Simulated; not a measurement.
# TeRu3, r2SCAN0: a self-consistent calculation at fixed positions

Program: an electronic-structure code (development build), plane waves with its own PAW datasets. The cell is a known structure type with other elements put in, at an estimated volume. It was generated, and needn't be a real material.

## Input

Lengths are in Å, energies in eV and positions fractional. Keys for the starting density, mixing and convergence are left out.

```yaml
crystal:
  lattice:
    - [0.0, 4.185754, 0.0]
    - [4.185754, 0.0, 0.0]
    - [2.092877, 2.092877, -3.784443]
  atoms:
    - { symbol: Te, position: [0.0, 0.0, 0.0] }
    - { symbol: Ru, position: [0.75, 0.25, 0.5], spin: 2.0 }
    - { symbol: Ru, position: [0.25, 0.75, 0.5], spin: 2.0 }
    - { symbol: Ru, position: [0.5, 0.5, 0.0], spin: 2.0 }
kpoints:
  mp_grid: { grid: [5, 5, 5], shift: [0, 0, 0] }
magnetization:
  spin_polarized: true
scf:
  occupations: { method: fermi_dirac }
hamiltonian:
  pseudopotentials: { kind: paw }
  xc: r2scan0
basis:
  ecutwfc: 500
```

## Result

- Free energy: -24660.2424 eV per cell, -6165.0606 eV per atom (its zero depends on the PAW datasets)
- Energy extrapolated to zero smearing: -24660.2397 eV per cell
- Valence electrons: 64
- k-points at the start of the run: 18
- Spin: collinear, with every site's spin moment under 0.01 μB

Electrons near each atom are the smooth valence density's integral over a sphere (radii in Å: Te 1.40, Ru 1.40). The spheres may overlap, only waves up to 11 Å⁻¹ are summed, and the values aren't ionic charges.

| Atom | Electrons |
|---|---|
| Te 1 | 14.13 |
| Ru 2 | 15.13 |
| Ru 3 | 15.13 |
| Ru 4 | 15.05 |

Long-wave Fourier components of the smooth valence density, as its integral over the cell times exp(-iG·r), in electrons:

| h k l | d, Å | Re | Im |
|---|---|---|---|
| 0 0 1 | 3.784 | -0.52 | 0.00 |
| 0 1 0 | 3.663 | -0.48 | 0.00 |
| 0 1 1 | 3.663 | -0.48 | 0.00 |
| 1 0 0 | 3.663 | -0.48 | 0.00 |
| 1 0 1 | 3.663 | -0.48 | 0.00 |
| 1 1 1 | 2.960 | -0.38 | 0.00 |
| 1 -1 0 | 2.960 | -0.38 | 0.00 |
| 1 1 0 | 2.331 | 28.9 | 0.00 |
| 1 1 2 | 2.331 | 28.9 | 0.00 |
| 1 -1 1 | 2.331 | 28.9 | 0.00 |
| 1 -1 -1 | 2.331 | 28.9 | 0.00 |
| 0 1 2 | 2.161 | 0.09 | 0.00 |
| 0 1 -1 | 2.161 | 0.09 | 0.00 |
| 1 0 2 | 2.161 | 0.09 | 0.00 |

This state isn't known to be the ground state.
